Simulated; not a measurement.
# NaCdZr2F11, a composed functional: a self-consistent calculation at fixed positions

Program: an electronic-structure code (development build), plane waves with its own PAW datasets. The cell is a slab in vacuum. It was generated, and needn't be a real material.

## Input

Lengths are in Å, energies in eV and positions fractional. Keys for the starting density, mixing and convergence are left out.

```yaml
crystal:
  lattice:
    - [8.086633, 0.0, 0.0]
    - [-1.590452, -9.058297, 0.0]
    - [0.0, 0.0, 14.682087]
  atoms:
    - { symbol: Na, position: [0.955888, 0.087159, 0.035471] }
    - { symbol: Cd, position: [0.368976, 0.328576, 0.149376] }
    - { symbol: Zr, position: [0.585977, 0.96506, 0.204486] }
    - { symbol: Zr, position: [0.163572, 0.697116, 0.08583] }
    - { symbol: F, position: [0.364009, 0.829014, 0.147035] }
    - { symbol: F, position: [0.837824, 0.070064, 0.177796] }
    - { symbol: F, position: [0.898244, 0.57479, 0.111087] }
    - { symbol: F, position: [0.231426, 0.501804, 0.117798] }
    - { symbol: F, position: [0.484444, 0.147601, 0.173078] }
    - { symbol: F, position: [0.879462, 0.290628, 0.013911] }
    - { symbol: F, position: [0.045813, 0.864566, 0.055059] }
    - { symbol: F, position: [0.643045, 0.944845, 0.059448] }
    - { symbol: F, position: [0.132911, 0.204259, 0.190209] }
    - { symbol: F, position: [0.294523, 0.222497, 0.011413] }
    - { symbol: F, position: [0.597208, 0.431328, 0.094839] }
kpoints:
  mp_grid: { grid: [3, 2, 1], shift: [0.5, 0.5, 0.0] }
magnetization:
  spin_polarized: false
scf:
  occupations: { method: fermi_dirac }
  lower_state_search: "off"
hamiltonian:
  pseudopotentials: { kind: paw }
  xc: { exchange: b88, correlation: pbe }
basis:
  ecutwfc: 420
```

## Result

- Free energy: -27067.5440 eV per cell, -1804.5029 eV per atom (its zero depends on the PAW datasets)
- Energy extrapolated to zero smearing: -27067.3110 eV per cell
- Valence electrons: 130
- k-points at the start of the run: 3
- Spin: not polarised

Electrons near each atom are the smooth valence density's integral over a sphere (radii in Å: Na 1.40, Cd 1.40, Zr 1.40, F 0.96). The spheres may overlap, only waves up to 11 Å⁻¹ are summed, and the values aren't ionic charges.

| Atom | Electrons |
|---|---|
| Na 1 | 8.32 |
| Cd 2 | 18.81 |
| Zr 3 | 9.83 |
| Zr 4 | 9.95 |
| F 5 | 6.74 |
| F 6 | 6.62 |
| F 7 | 6.56 |
| F 8 | 6.71 |
| F 9 | 6.69 |
| F 10 | 6.53 |
| F 11 | 6.69 |
| F 12 | 6.61 |
| F 13 | 6.63 |
| F 14 | 6.58 |
| F 15 | 6.60 |

Long-wave Fourier components of the smooth valence density, as its integral over the cell times exp(-iG·r), in electrons:

| h k l | d, Å | Re | Im |
|---|---|---|---|
| 0 0 1 | 14.682 | 89.7 | -77.8 |
| 0 1 0 | 9.058 | 11.6 | -24.3 |
| 1 0 0 | 7.965 | -4.76 | -16.8 |
| 0 1 1 | 7.709 | -10.3 | -21.9 |
| 0 1 -1 | 7.709 | 17.9 | -6.94 |
| 0 0 2 | 7.341 | 11.7 | -88.7 |
| 1 0 1 | 7.001 | -7.39 | 2.26 |
| 1 0 -1 | 7.001 | 17.4 | -24.6 |
| 1 -1 0 | 6.571 | 4.32 | 6.83 |
| 1 -1 1 | 5.998 | 9.02 | -0.03 |
| 1 -1 -1 | 5.998 | -1.58 | 3.23 |
| 0 1 2 | 5.703 | -14.8 | 4.71 |
| 0 1 -2 | 5.703 | 5.16 | 1.68 |
| 1 1 0 | 5.526 | -5.18 | 26.3 |

This state isn't known to be the ground state.
